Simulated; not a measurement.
# NCs, PBE: a self-consistent calculation at fixed positions

Program: an electronic-structure code (development build), plane waves with its own PAW datasets. The system is an isolated atom, molecule or cluster in a periodic box.

## Input

Lengths are in Å, energies in eV and positions fractional. Keys for the starting density, mixing and convergence are left out.

```yaml
crystal:
  lattice:
    - [10.367351, 0.0, 0.0]
    - [0.0, 11.23577, 0.0]
    - [0.0, 0.0, 10.371492]
  atoms:
    - { symbol: "N", position: [0.395936, 0.987485, 0.095709] }
    - { symbol: Cs, position: [0.629361, 0.141786, 0.178927] }
kpoints:
  mp_grid: { grid: [1, 1, 1], shift: [0.0, 0.0, 0.0] }
magnetization:
  spin_polarized: false
scf:
  occupations: { method: fermi_dirac }
  lower_state_search: "off"
hamiltonian:
  pseudopotentials: { kind: paw }
  xc: pbe
basis:
  ecutwfc: 420
```

## Result

- Free energy: -6049.1076 eV per cell, -3024.5538 eV per atom (its zero depends on the PAW datasets)
- Energy extrapolated to zero smearing: -6048.9195 eV per cell
- Valence electrons: 14
- k-points at the start of the run: 1
- Spin: not polarised

Electrons near each atom are the smooth valence density's integral over a sphere (radii in Å: N 1.02, Cs 1.40). The spheres may overlap, only waves up to 11 Å⁻¹ are summed, and the values aren't ionic charges.

| Atom | Electrons |
|---|---|
| N 1 | 4.21 |
| Cs 2 | 6.67 |

Long-wave Fourier components of the smooth valence density, as its integral over the cell times exp(-iG·r), in electrons:

| h k l | d, Å | Re | Im |
|---|---|---|---|
| 0 1 0 | 11.236 | 10.3 | -5.57 |
| 0 0 1 | 10.371 | 7.74 | -9.93 |
| 1 0 0 | 10.367 | -9.50 | 2.23 |
| 0 1 1 | 7.621 | 1.41 | -8.96 |
| 0 1 -1 | 7.621 | 10.9 | 4.88 |
| 1 1 0 | 7.619 | -2.91 | 3.50 |
| 1 -1 0 | 7.619 | -11.4 | -3.36 |
| 1 0 1 | 7.332 | -2.61 | 6.24 |
| 1 0 -1 | 7.332 | -8.26 | -7.01 |
| 1 1 1 | 6.140 | 1.25 | 1.34 |
| 1 1 -1 | 6.140 | -6.59 | -1.18 |
| 1 -1 1 | 6.140 | -8.16 | 5.79 |
| 1 -1 -1 | 6.140 | -4.23 | -10.6 |
| 0 2 0 | 5.618 | 3.38 | -5.34 |

This state isn't known to be the ground state.
